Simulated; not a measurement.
# Tb4In4Ni4, PBE: a self-consistent calculation at fixed positions

Program: an electronic-structure code (development build), plane waves with its own PAW datasets. The cell is disordered. It was generated, and needn't be a real material.

## Input

Lengths are in Å, energies in eV and positions fractional. Keys for the starting density, mixing and convergence are left out.

```yaml
crystal:
  lattice:
    - [7.57681, 0.153308, -0.546852]
    - [1.340778, 5.602249, -1.141697]
    - [-0.275438, 0.298009, 5.87495]
  atoms:
    - { symbol: Tb, position: [0.078625, 0.685964, 0.244879] }
    - { symbol: Tb, position: [0.416011, 0.875838, 0.468056] }
    - { symbol: Tb, position: [0.117333, 0.35052, 0.637109] }
    - { symbol: Tb, position: [0.793655, 0.368624, 0.070632] }
    - { symbol: In, position: [0.407953, 0.041495, 0.952621] }
    - { symbol: In, position: [0.449141, 0.358189, 0.35204] }
    - { symbol: In, position: [0.698785, 0.889095, 0.20768] }
    - { symbol: In, position: [0.133595, 0.875072, 0.759213] }
    - { symbol: Ni, position: [0.723222, 0.56079, 0.65172] }
    - { symbol: Ni, position: [0.826561, 0.131094, 0.53971] }
    - { symbol: Ni, position: [0.814076, 0.908186, 0.839999] }
    - { symbol: Ni, position: [0.384846, 0.613902, 0.999545] }
kpoints:
  mp_grid: { grid: [3, 3, 3], shift: [0.5, 0.0, 0.0] }
magnetization:
  spin_polarized: false
scf:
  occupations: { method: fermi_dirac }
  lower_state_search: "off"
hamiltonian:
  pseudopotentials: { kind: paw }
  xc: pbe
basis:
  ecutwfc: 420
```

## Result

- Free energy: -85503.7583 eV per cell, -7125.3132 eV per atom (its zero depends on the PAW datasets)
- Energy extrapolated to zero smearing: -85502.1205 eV per cell
- Valence electrons: 200
- k-points at the start of the run: 14
- Spin: not polarised

Electrons near each atom are the smooth valence density's integral over a sphere (radii in Å: Tb 1.40, In 1.40, Ni 1.38). The spheres may overlap, only waves up to 11 Å⁻¹ are summed, and the values aren't ionic charges.

| Atom | Electrons |
|---|---|
| Tb 1 | 17.05 |
| Tb 2 | 17.12 |
| Tb 3 | 16.98 |
| Tb 4 | 16.91 |
| In 5 | 11.80 |
| In 6 | 11.67 |
| In 7 | 11.92 |
| In 8 | 11.87 |
| Ni 9 | 17.46 |
| Ni 10 | 17.61 |
| Ni 11 | 17.69 |
| Ni 12 | 17.54 |

Long-wave Fourier components of the smooth valence density, as its integral over the cell times exp(-iG·r), in electrons:

| h k l | d, Å | Re | Im |
|---|---|---|---|
| 1 0 0 | 7.311 | -0.23 | 16.9 |
| 0 0 1 | 5.798 | -4.11 | 12.4 |
| 0 1 0 | 5.620 | 1.77 | 18.7 |
| 1 1 0 | 5.108 | 11.3 | 0.13 |
| 1 0 -1 | 4.732 | 0.06 | -15.9 |
| 1 0 1 | 4.375 | -15.0 | 15.4 |
| 0 1 -1 | 4.329 | -9.76 | 4.61 |
| 1 1 -1 | 4.217 | -11.6 | 14.7 |
| 1 -1 0 | 4.003 | -13.3 | 14.7 |
| 0 1 1 | 3.794 | -1.12 | 24.6 |
| 2 0 0 | 3.656 | -24.6 | 26.3 |
| 1 1 1 | 3.537 | 26.4 | 7.18 |
| 2 1 0 | 3.483 | 6.20 | 23.6 |
| 1 -1 1 | 3.373 | -4.76 | 16.5 |

This state isn't known to be the ground state.
